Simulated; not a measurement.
# Th4Te2N4, r2SCAN: a self-consistent calculation at fixed positions

Program: an electronic-structure code (development build), plane waves with its own PAW datasets. The cell is strained, with displaced atoms. It was generated, and needn't be a real material.

## Input

Lengths are in Å, energies in eV and positions fractional. Keys for the starting density, mixing and convergence are left out.

```yaml
crystal:
  lattice:
    - [0.097281, 8.244272, 0.001551]
    - [4.049715, 0.04864, -0.049535]
    - [2.127911, 2.084156, -6.510819]
  atoms:
    - { symbol: Th, position: [0.175636, 0.349731, 0.314426] }
    - { symbol: Th, position: [0.677945, 0.349538, 0.317273] }
    - { symbol: Th, position: [0.328267, 0.681151, 0.683502] }
    - { symbol: Th, position: [0.82406, 0.65439, 0.678872] }
    - { symbol: Te, position: [0.012533, 0.012095, 0.995884] }
    - { symbol: Te, position: [0.495628, 0.000506, 0.005915] }
    - { symbol: "N", position: [0.128209, 0.766362, 0.499615] }
    - { symbol: "N", position: [0.636236, 0.749205, 0.495873] }
    - { symbol: "N", position: [0.363615, 0.278598, 0.500322] }
    - { symbol: "N", position: [0.880688, 0.262035, 0.485088] }
kpoints:
  mp_grid: { grid: [3, 5, 3], shift: [0.0, 0.0, 0.5] }
magnetization:
  spin_polarized: false
scf:
  occupations: { method: fermi_dirac }
  lower_state_search: "off"
hamiltonian:
  pseudopotentials: { kind: paw }
  xc: r2scan
basis:
  ecutwfc: 500
```

## Result

- Free energy: -68527.3686 eV per cell, -6852.7369 eV per atom (its zero depends on the PAW datasets)
- Energy extrapolated to zero smearing: -68527.3686 eV per cell
- Valence electrons: 100
- k-points at the start of the run: 23
- Spin: not polarised

Electrons near each atom are the smooth valence density's integral over a sphere (radii in Å: Th 1.40, Te 1.40, N 1.02). The spheres may overlap, only waves up to 11 Å⁻¹ are summed, and the values aren't ionic charges.

| Atom | Electrons |
|---|---|
| Th 1 | 8.71 |
| Th 2 | 8.66 |
| Th 3 | 8.63 |
| Th 4 | 8.65 |
| Te 5 | 14.24 |
| Te 6 | 14.25 |
| N 7 | 5.00 |
| N 8 | 5.05 |
| N 9 | 5.01 |
| N 10 | 5.03 |

Long-wave Fourier components of the smooth valence density, as its integral over the cell times exp(-iG·r), in electrons:

| h k l | d, Å | Re | Im |
|---|---|---|---|
| 1 0 0 | 7.857 | 0.45 | -1.61 |
| 0 0 1 | 6.485 | -5.92 | -0.89 |
| 1 0 1 | 5.964 | -0.17 | -1.40 |
| 1 0 -1 | 4.392 | -0.90 | -1.65 |
| 2 0 0 | 3.929 | 7.99 | -0.96 |
| 2 0 1 | 3.927 | 12.8 | -1.18 |
| 0 1 1 | 3.891 | 10.7 | -0.45 |
| 0 1 0 | 3.838 | 9.81 | -0.22 |
| 1 1 1 | 3.643 | 0.34 | -0.62 |
| 1 -1 0 | 3.555 | 0.28 | -0.48 |
| 1 0 2 | 3.379 | -0.10 | 0.69 |
| 1 1 0 | 3.351 | 0.03 | -2.99 |
| 1 -1 -1 | 3.349 | -1.37 | -0.56 |
| 0 0 2 | 3.243 | 23.4 | 0.47 |

This state isn't known to be the ground state.
